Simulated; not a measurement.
# Al2Ag2, RPBE: a self-consistent calculation at fixed positions

Program: an electronic-structure code (development build), plane waves with its own PAW datasets. The cell is strained, with displaced atoms. It was generated, and needn't be a real material.

## Input

Lengths are in Å, energies in eV and positions fractional. Keys for the starting density, mixing and convergence are left out.

```yaml
crystal:
  lattice:
    - [3.13244, -0.011902, 0.026013]
    - [-1.576528, 2.610696, 0.024924]
    - [-1.491311, 1.00611, 9.336844]
  atoms:
    - { symbol: Al, position: [0.285885, 0.563441, 0.101357] }
    - { symbol: Al, position: [0.456544, 0.269032, 0.857839] }
    - { symbol: Ag, position: [0.051763, 0.342988, 0.632098] }
    - { symbol: Ag, position: [0.051257, 0.938995, 0.380614] }
kpoints:
  mp_grid: { grid: [7, 7, 2], shift: [0.5, 0.5, 0.5] }
magnetization:
  spin_polarized: false
scf:
  occupations: { method: gaussian, width: 0.0617 }
  lower_state_search: "off"
hamiltonian:
  pseudopotentials: { kind: paw }
  xc: rpbe
basis:
  ecutwfc: 420
```

## Result

- Free energy: -16277.4330 eV per cell, -4069.3583 eV per atom (its zero depends on the PAW datasets)
- Energy extrapolated to zero smearing: -16277.4317 eV per cell
- Valence electrons: 44
- k-points at the start of the run: 49
- Spin: not polarised

Electrons near each atom are the smooth valence density's integral over a sphere (radii in Å: Al 1.40, Ag 1.40). The spheres may overlap, only waves up to 11 Å⁻¹ are summed, and the values aren't ionic charges.

| Atom | Electrons |
|---|---|
| Al 1 | 1.86 |
| Al 2 | 2.08 |
| Ag 3 | 18.12 |
| Ag 4 | 17.98 |

Long-wave Fourier components of the smooth valence density, as its integral over the cell times exp(-iG·r), in electrons:

| h k l | d, Å | Re | Im |
|---|---|---|---|
| 0 0 1 | 9.333 | -21.8 | 1.48 |
| 0 0 2 | 4.667 | -0.17 | 0.08 |
| 0 0 3 | 3.111 | 17.8 | -2.53 |
| 1 -1 -1 | 2.681 | 8.63 | 6.05 |
| 1 0 0 | 2.670 | 21.5 | -7.62 |
| 1 -1 0 | 2.645 | 5.85 | 3.63 |
| 1 0 -1 | 2.613 | -15.4 | 4.40 |
| 0 1 0 | 2.586 | 4.08 | -5.26 |
| 0 1 1 | 2.573 | 6.30 | -8.36 |
| 1 0 1 | 2.523 | -14.4 | 5.25 |
| 1 -1 -2 | 2.514 | -16.9 | -12.5 |
| 1 -1 1 | 2.427 | -16.2 | -9.22 |
| 0 1 -1 | 2.418 | -12.4 | 13.9 |
| 0 1 2 | 2.388 | -11.2 | 16.3 |

This state isn't known to be the ground state.
